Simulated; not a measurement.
# ZnB15N16, r2SCAN: a self-consistent calculation at fixed positions

Program: an electronic-structure code (development build), plane waves with its own PAW datasets. The cell is a crystal's, with a point defect. It was generated, and needn't be a real material.

## Input

Lengths are in Å, energies in eV and positions fractional. Keys for the starting density, mixing and convergence are left out.

```yaml
crystal:
  lattice:
    - [-3.58539596, 3.58539596, 3.58539596]
    - [3.58539596, -3.58539596, 3.58539596]
    - [3.58539596, 3.58539596, -3.58539596]
  atoms:
    - { symbol: Zn, position: [0.0, 0.0, 0.0] }
    - { symbol: B, position: [0.0, 0.25, 0.75] }
    - { symbol: B, position: [0.0, 0.5, 0.5] }
    - { symbol: B, position: [0.0, 0.75, 0.25] }
    - { symbol: B, position: [0.25, 0.0, 0.75] }
    - { symbol: B, position: [0.25, 0.25, 0.5] }
    - { symbol: B, position: [0.25, 0.5, 0.25] }
    - { symbol: B, position: [0.25, 0.75, 0.0] }
    - { symbol: B, position: [0.5, 0.0, 0.5] }
    - { symbol: B, position: [0.5, 0.25, 0.25] }
    - { symbol: B, position: [0.5, 0.5, 0.0] }
    - { symbol: B, position: [0.5, 0.75, 0.75] }
    - { symbol: B, position: [0.75, 0.0, 0.25] }
    - { symbol: B, position: [0.75, 0.25, 0.0] }
    - { symbol: B, position: [0.75, 0.5, 0.75] }
    - { symbol: B, position: [0.75, 0.75, 0.5] }
    - { symbol: "N", position: [0.25, 0.25, 0.25], spin: 0.25 }
    - { symbol: "N", position: [0.25, 0.5, 0.0] }
    - { symbol: "N", position: [0.25, 0.75, 0.75] }
    - { symbol: "N", position: [0.25, 0.0, 0.5] }
    - { symbol: "N", position: [0.5, 0.25, 0.0] }
    - { symbol: "N", position: [0.5, 0.5, 0.75] }
    - { symbol: "N", position: [0.5, 0.75, 0.5] }
    - { symbol: "N", position: [0.5, 0.0, 0.25] }
    - { symbol: "N", position: [0.75, 0.25, 0.75] }
    - { symbol: "N", position: [0.75, 0.5, 0.5] }
    - { symbol: "N", position: [0.75, 0.75, 0.25] }
    - { symbol: "N", position: [0.75, 0.0, 0.0], spin: 0.25 }
    - { symbol: "N", position: [0.0, 0.25, 0.5] }
    - { symbol: "N", position: [0.0, 0.5, 0.25] }
    - { symbol: "N", position: [0.0, 0.75, 0.0], spin: 0.25 }
    - { symbol: "N", position: [0.0, 0.0, 0.75], spin: 0.25 }
kpoints:
  mp_grid: { grid: [4, 4, 4], shift: [0.0, 0.0, 0.0] }
magnetization:
  spin_polarized: true
scf:
  occupations: { method: gaussian, width: 0.029 }
hamiltonian:
  pseudopotentials: { kind: paw }
  xc: r2scan
basis:
  ecutwfc: 500
```

## Result

- Free energy: -11858.7028 eV per cell, -370.5845 eV per atom (its zero depends on the PAW datasets)
- Energy extrapolated to zero smearing: -11858.7022 eV per cell
- Valence electrons: 137
- k-points at the start of the run: 8
- Spin: collinear
- Total spin moment of the cell: about 0.3 μB

Electrons near each atom are the smooth valence density's integral over a sphere (radii in Å: Zn 1.40, B 1.15, N 1.02). The spheres may overlap, only waves up to 11 Å⁻¹ are summed, and the values aren't ionic charges. The spin moments are the program's own, from other spheres that don't overlap.

| Atom | Electrons | Spin moment, μB |
|---|---|---|
| Zn 1 | 16.63 | 0.06 |
| B 2 | 4.40 | 0.00 |
| B 3 | 4.40 | 0.00 |
| B 4 | 4.40 | 0.00 |
| B 5 | 4.40 | 0.00 |
| B 6 | 4.40 | 0.00 |
| B 7 | 4.40 | 0.00 |
| B 8 | 4.40 | 0.00 |
| B 9 | 4.40 | 0.00 |
| B 10 | 4.40 | 0.00 |
| B 11 | 4.40 | 0.00 |
| B 12 | 4.40 | 0.00 |
| B 13 | 4.40 | 0.00 |
| B 14 | 4.40 | 0.00 |
| B 15 | 4.40 | 0.00 |
| B 16 | 4.40 | 0.00 |
| N 17 | 5.79 | 0.03 |
| N 18 | 5.57 | 0.01 |
| N 19 | 5.57 | 0.01 |
| N 20 | 5.57 | 0.01 |
| N 21 | 5.57 | 0.01 |
| N 22 | 5.57 | 0.01 |
| N 23 | 5.57 | 0.01 |
| N 24 | 5.57 | 0.01 |
| N 25 | 5.57 | 0.01 |
| N 26 | 5.57 | 0.01 |
| N 27 | 5.57 | 0.01 |
| N 28 | 5.79 | 0.03 |
| N 29 | 5.57 | 0.01 |
| N 30 | 5.57 | 0.01 |
| N 31 | 5.79 | 0.03 |
| N 32 | 5.79 | 0.03 |

Long-wave Fourier components of the smooth valence density, as its integral over the cell times exp(-iG·r), in electrons:

| h k l | d, Å | Re | Im |
|---|---|---|---|
| 1 0 0 | 5.071 | 8.22 | 0.00 |
| 0 0 1 | 5.071 | 8.22 | 0.00 |
| 0 1 0 | 5.071 | 8.22 | 0.00 |
| 0 1 -1 | 5.071 | 8.22 | 0.00 |
| 1 0 -1 | 5.071 | 8.22 | 0.00 |
| 1 -1 0 | 5.071 | 8.22 | 0.00 |
| 1 1 -1 | 3.585 | 7.53 | 0.00 |
| 1 -1 1 | 3.585 | 7.53 | 0.00 |
| 1 -1 -1 | 3.585 | 7.53 | 0.00 |
| 0 1 1 | 2.928 | 7.06 | 0.08 |
| 0 1 -2 | 2.928 | 7.06 | 0.08 |
| 0 2 -1 | 2.928 | 7.06 | -0.08 |
| 1 0 1 | 2.928 | 7.06 | 0.08 |
| 1 0 -2 | 2.928 | 7.06 | 0.08 |

This state isn't known to be the ground state.
